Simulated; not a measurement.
# Tm2Co2AlC, PBE: a self-consistent calculation at fixed positions

Program: an electronic-structure code (development build), plane waves with its own PAW datasets. The cell is a known structure type with other elements put in, at an estimated volume. It was generated, and needn't be a real material.

## Input

Lengths are in Å, energies in eV and positions fractional. Keys for the starting density, mixing and convergence are left out.

```yaml
crystal:
  lattice:
    - [-2.015902, 2.946741, 4.38005]
    - [4.031804, 0.0, 0.0]
    - [2.015902, 2.946741, -4.38005]
  atoms:
    - { symbol: Tm, position: [0.18923, 0.68923, 0.81077] }
    - { symbol: Tm, position: [0.81077, 0.31077, 0.18923] }
    - { symbol: Co, position: [0.29332, 0.0, 0.29332] }
    - { symbol: Co, position: [0.70668, 0.0, 0.70668] }
    - { symbol: Al, position: [0.5, 0.5, 0.5] }
    - { symbol: C, position: [0.0, 0.0, 0.0] }
kpoints:
  mp_grid: { grid: [4, 5, 4], shift: [0.5, 0.0, 0.5] }
magnetization:
  spin_polarized: false
scf:
  occupations: { method: fermi_dirac }
  lower_state_search: "off"
hamiltonian:
  pseudopotentials: { kind: paw }
  xc: pbe
basis:
  ecutwfc: 420
```

## Result

- Free energy: -36865.5007 eV per cell, -6144.2501 eV per atom (its zero depends on the PAW datasets)
- Energy extrapolated to zero smearing: -36865.0916 eV per cell
- Valence electrons: 87
- k-points at the start of the run: 26
- Spin: not polarised

Electrons near each atom are the smooth valence density's integral over a sphere (radii in Å: Tm 1.40, Co 1.39, Al 1.40, C 1.06). The spheres may overlap, only waves up to 11 Å⁻¹ are summed, and the values aren't ionic charges.

| Atom | Electrons |
|---|---|
| Tm 1 | 20.87 |
| Tm 2 | 20.87 |
| Co 3 | 17.39 |
| Co 4 | 17.39 |
| Al 5 | 2.35 |
| C 6 | 4.07 |

Long-wave Fourier components of the smooth valence density, as its integral over the cell times exp(-iG·r), in electrons:

| h k l | d, Å | Re | Im |
|---|---|---|---|
| 1 0 0 | 4.890 | 7.98 | 0.00 |
| 0 0 1 | 4.890 | 7.98 | 0.00 |
| 1 0 -1 | 4.380 | 6.95 | 0.00 |
| 0 1 0 | 3.663 | 16.5 | 0.00 |
| 1 -1 -1 | 3.663 | 16.5 | 0.00 |
| 0 1 1 | 3.328 | -37.2 | 0.00 |
| 1 -1 0 | 3.328 | -37.2 | 0.00 |
| 1 0 1 | 2.947 | 12.6 | 0.00 |
| 2 -1 -1 | 2.650 | 17.1 | 0.00 |
| 0 1 -1 | 2.650 | 17.1 | 0.00 |
| 1 1 0 | 2.650 | 17.1 | 0.00 |
| 1 -1 -2 | 2.650 | 17.1 | 0.00 |
| 2 0 -1 | 2.616 | -30.9 | 0.00 |
| 1 0 -2 | 2.616 | -30.9 | 0.00 |

This state isn't known to be the ground state.
